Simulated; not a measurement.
# Si2Cd2S8Li4, revPBE: a self-consistent calculation at fixed positions

Program: an electronic-structure code (development build), plane waves with its own PAW datasets. The cell is a known structure type with other elements put in, at an estimated volume. It was generated, and needn't be a real material.

## Input

Lengths are in Å, energies in eV and positions fractional. Keys for the starting density, mixing and convergence are left out.

```yaml
crystal:
  lattice:
    - [7.760624, 0.0, 0.0]
    - [0.0, 6.797704, 0.0]
    - [0.0, 0.0, 6.329657]
  atoms:
    - { symbol: Si, position: [0.5, 0.16993, 0.80797] }
    - { symbol: Si, position: [0.0, 0.83007, 0.30797] }
    - { symbol: Cd, position: [0.5, 0.84284, 0.30459] }
    - { symbol: Cd, position: [0.0, 0.15716, 0.80459] }
    - { symbol: S, position: [0.5, 0.18476, 0.1754] }
    - { symbol: S, position: [0.0, 0.81524, 0.6754] }
    - { symbol: S, position: [0.5, 0.84406, 0.6973] }
    - { symbol: S, position: [0.0, 0.15594, 0.1973] }
    - { symbol: S, position: [0.25928, 0.3368, 0.6806] }
    - { symbol: S, position: [0.24072, 0.6632, 0.1806] }
    - { symbol: S, position: [0.74072, 0.3368, 0.6806] }
    - { symbol: S, position: [0.75928, 0.6632, 0.1806] }
    - { symbol: Li, position: [0.2453, 0.3324, 0.304] }
    - { symbol: Li, position: [0.2547, 0.6676, 0.804] }
    - { symbol: Li, position: [0.7547, 0.3324, 0.304] }
    - { symbol: Li, position: [0.7453, 0.6676, 0.804] }
kpoints:
  mp_grid: { grid: [3, 3, 3], shift: [0.0, 0.0, 0.0] }
magnetization:
  spin_polarized: false
scf:
  occupations: { method: methfessel_paxton, width: 0.0373 }
  lower_state_search: "off"
hamiltonian:
  pseudopotentials: { kind: paw }
  xc: revpbe
basis:
  ecutwfc: 420
```

## Result

- Free energy: -25868.1916 eV per cell, -1616.7620 eV per atom (its zero depends on the PAW datasets)
- Energy extrapolated to zero smearing: -25868.1916 eV per cell
- Valence electrons: 108
- k-points at the start of the run: 8
- Spin: not polarised

Electrons near each atom are the smooth valence density's integral over a sphere (radii in Å: Si 1.40, Cd 1.40, S 1.32, Li 1.40). The spheres may overlap, only waves up to 11 Å⁻¹ are summed, and the values aren't ionic charges.

| Atom | Electrons |
|---|---|
| Si 1 | 3.24 |
| Si 2 | 3.24 |
| Cd 3 | 18.85 |
| Cd 4 | 18.85 |
| S 5 | 5.39 |
| S 6 | 5.39 |
| S 7 | 5.39 |
| S 8 | 5.39 |
| S 9 | 5.38 |
| S 10 | 5.38 |
| S 11 | 5.38 |
| S 12 | 5.38 |
| Li 13 | 3.02 |
| Li 14 | 3.02 |
| Li 15 | 3.02 |
| Li 16 | 3.02 |

Long-wave Fourier components of the smooth valence density, as its integral over the cell times exp(-iG·r), in electrons:

| h k l | d, Å | Re | Im |
|---|---|---|---|
| 0 1 0 | 6.798 | 17.0 | 0.00 |
| 1 1 0 | 5.114 | 0.00 | -22.8 |
| 1 -1 0 | 5.114 | 0.00 | 22.8 |
| 1 0 1 | 4.905 | 8.93 | 25.8 |
| 1 0 -1 | 4.905 | 8.93 | -25.8 |
| 0 1 1 | 4.632 | 21.5 | -7.69 |
| 0 1 -1 | 4.632 | -21.5 | -7.69 |
| 1 1 1 | 3.978 | 4.99 | 13.9 |
| 1 1 -1 | 3.978 | 4.99 | -13.9 |
| 1 -1 1 | 3.978 | 4.99 | 13.9 |
| 1 -1 -1 | 3.978 | 4.99 | -13.9 |
| 2 0 0 | 3.880 | 25.5 | 0.00 |
| 0 2 0 | 3.399 | -29.7 | 0.00 |
| 2 1 0 | 3.370 | 33.7 | 0.00 |

This state isn't known to be the ground state.
